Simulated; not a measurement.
# O4Gd2Pr2, PBE: a self-consistent calculation at fixed positions

Program: an electronic-structure code (development build), plane waves with its own PAW datasets. The cell is a known structure type with other elements put in, then strained and with its atoms displaced. It was generated, and needn't be a real material.

## Input

Lengths are in Å, energies in eV and positions fractional. Keys for the starting density, mixing and convergence are left out.

```yaml
crystal:
  lattice:
    - [-0.005708, 4.914127, 0.089313]
    - [4.811322, -0.005708, -0.015405]
    - [2.420191, 2.353421, -5.594647]
  atoms:
    - { symbol: O, position: [0.195355, 0.212587, 0.591752] }
    - { symbol: O, position: [0.999962, 0.487125, 0.058739] }
    - { symbol: O, position: [0.567725, 0.006808, 0.959352] }
    - { symbol: O, position: [0.821114, 0.794939, 0.42828] }
    - { symbol: Gd, position: [0.998677, 0.049839, 0.97119] }
    - { symbol: Gd, position: [0.75244, 0.230296, 0.519901] }
    - { symbol: Pr, position: [0.494467, 0.505775, 0.035277] }
    - { symbol: Pr, position: [0.211248, 0.746388, 0.496572] }
kpoints:
  mp_grid: { grid: [4, 4, 3], shift: [0.5, 0.0, 0.0] }
magnetization:
  spin_polarized: false
scf:
  occupations: { method: fermi_dirac }
  lower_state_search: "off"
hamiltonian:
  pseudopotentials: { kind: paw }
  xc: pbe
basis:
  ecutwfc: 420
```

## Result

- Free energy: -34799.4382 eV per cell, -4349.9298 eV per atom (its zero depends on the PAW datasets)
- Energy extrapolated to zero smearing: -34798.4053 eV per cell
- Valence electrons: 86
- k-points at the start of the run: 24
- Spin: not polarised

Electrons near each atom are the smooth valence density's integral over a sphere (radii in Å: O 0.95, Gd 1.40, Pr 1.40). The spheres may overlap, only waves up to 11 Å⁻¹ are summed, and the values aren't ionic charges.

| Atom | Electrons |
|---|---|
| O 1 | 5.68 |
| O 2 | 5.61 |
| O 3 | 5.67 |
| O 4 | 5.66 |
| Gd 5 | 16.16 |
| Gd 6 | 15.99 |
| Pr 7 | 10.58 |
| Pr 8 | 10.68 |

Long-wave Fourier components of the smooth valence density, as its integral over the cell times exp(-iG·r), in electrons:

| h k l | d, Å | Re | Im |
|---|---|---|---|
| 0 0 1 | 5.629 | 0.54 | 2.20 |
| 1 0 0 | 4.563 | 12.1 | 7.24 |
| 1 0 1 | 4.444 | 1.84 | -2.27 |
| 0 1 1 | 4.434 | 8.46 | 7.89 |
| 0 1 0 | 4.414 | 8.66 | -9.64 |
| 1 -1 0 | 3.441 | -0.06 | 6.31 |
| 1 1 1 | 3.433 | 0.15 | -3.60 |
| 1 0 -1 | 3.035 | -1.56 | -3.93 |
| 1 -1 -1 | 2.975 | 16.7 | 5.20 |
| 0 1 2 | 2.968 | -1.85 | 3.95 |
| 1 1 0 | 2.958 | 15.8 | 1.63 |
| 0 1 -1 | 2.950 | -4.80 | -4.90 |
| 1 0 2 | 2.931 | 2.66 | 8.25 |
| 1 1 2 | 2.904 | 14.5 | 2.60 |

This state isn't known to be the ground state.
